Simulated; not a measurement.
# In6Li4Si2, a composed functional: a self-consistent calculation at fixed positions

Program: an electronic-structure code (development build), plane waves with its own PAW datasets. The cell is a known structure type with other elements put in, at an estimated volume. It was generated, and needn't be a real material.

## Input

Lengths are in Å, energies in eV and positions fractional. Keys for the starting density, mixing and convergence are left out.

```yaml
crystal:
  lattice:
    - [0.0, 6.687896, 0.0]
    - [5.801549, -3.343948, 0.0]
    - [0.0, 0.0, -5.79535]
  atoms:
    - { symbol: In, position: [0.462, 0.282, 0.55] }
    - { symbol: In, position: [0.538, 0.718, 0.05] }
    - { symbol: In, position: [0.18, 0.718, 0.55] }
    - { symbol: In, position: [0.82, 0.282, 0.05] }
    - { symbol: In, position: [0.1, 0.0, 0.14] }
    - { symbol: In, position: [0.9, 0.0, 0.64] }
    - { symbol: Li, position: [0.48, 0.32, 0.0] }
    - { symbol: Li, position: [0.52, 0.68, 0.5] }
    - { symbol: Li, position: [0.16, 0.68, 0.0] }
    - { symbol: Li, position: [0.84, 0.32, 0.5] }
    - { symbol: Si, position: [0.164, 0.0, 0.463] }
    - { symbol: Si, position: [0.836, 0.0, 0.963] }
kpoints:
  mp_grid: { grid: [3, 3, 3], shift: [0.0, 0.0, 0.0] }
magnetization:
  spin_polarized: false
scf:
  occupations: { method: fermi_dirac }
  lower_state_search: "off"
hamiltonian:
  pseudopotentials: { kind: paw }
  xc: { exchange: r2scan, correlation: pbe }
basis:
  ecutwfc: 500
```

## Result

- Free energy: -35741.5406 eV per cell, -2978.4617 eV per atom (its zero depends on the PAW datasets)
- Energy extrapolated to zero smearing: -35741.4743 eV per cell
- Valence electrons: 98
- k-points at the start of the run: 8
- Spin: not polarised

Electrons near each atom are the smooth valence density's integral over a sphere (radii in Å: In 1.40, Li 1.40, Si 1.40). The spheres may overlap, only waves up to 11 Å⁻¹ are summed, and the values aren't ionic charges.

| Atom | Electrons |
|---|---|
| In 1 | 11.91 |
| In 2 | 11.91 |
| In 3 | 11.91 |
| In 4 | 11.91 |
| In 5 | 12.42 |
| In 6 | 12.42 |
| Li 7 | 3.00 |
| Li 8 | 3.00 |
| Li 9 | 3.00 |
| Li 10 | 3.00 |
| Si 11 | 6.01 |
| Si 12 | 6.01 |

Long-wave Fourier components of the smooth valence density, as its integral over the cell times exp(-iG·r), in electrons:

| h k l | d, Å | Re | Im |
|---|---|---|---|
| 0 1 0 | 5.801 | 14.7 | 0.00 |
| 1 0 0 | 5.794 | 6.45 | 0.00 |
| 1 -1 0 | 5.794 | 6.45 | 0.00 |
| 1 0 1 | 4.098 | -2.73 | 12.8 |
| 1 0 -1 | 4.098 | 2.73 | 12.8 |
| 1 -1 1 | 4.098 | -2.73 | 12.8 |
| 1 -1 -1 | 4.098 | 2.73 | 12.8 |
| 1 1 0 | 3.348 | 30.9 | 0.00 |
| 1 -2 0 | 3.348 | 30.9 | 0.00 |
| 2 -1 0 | 3.344 | -21.8 | 0.00 |
| 0 2 0 | 2.901 | -14.3 | 0.00 |
| 1 1 1 | 2.899 | -14.3 | -19.4 |
| 1 1 -1 | 2.899 | 14.3 | -19.4 |
| 1 -2 1 | 2.899 | -14.3 | -19.4 |

This state isn't known to be the ground state.
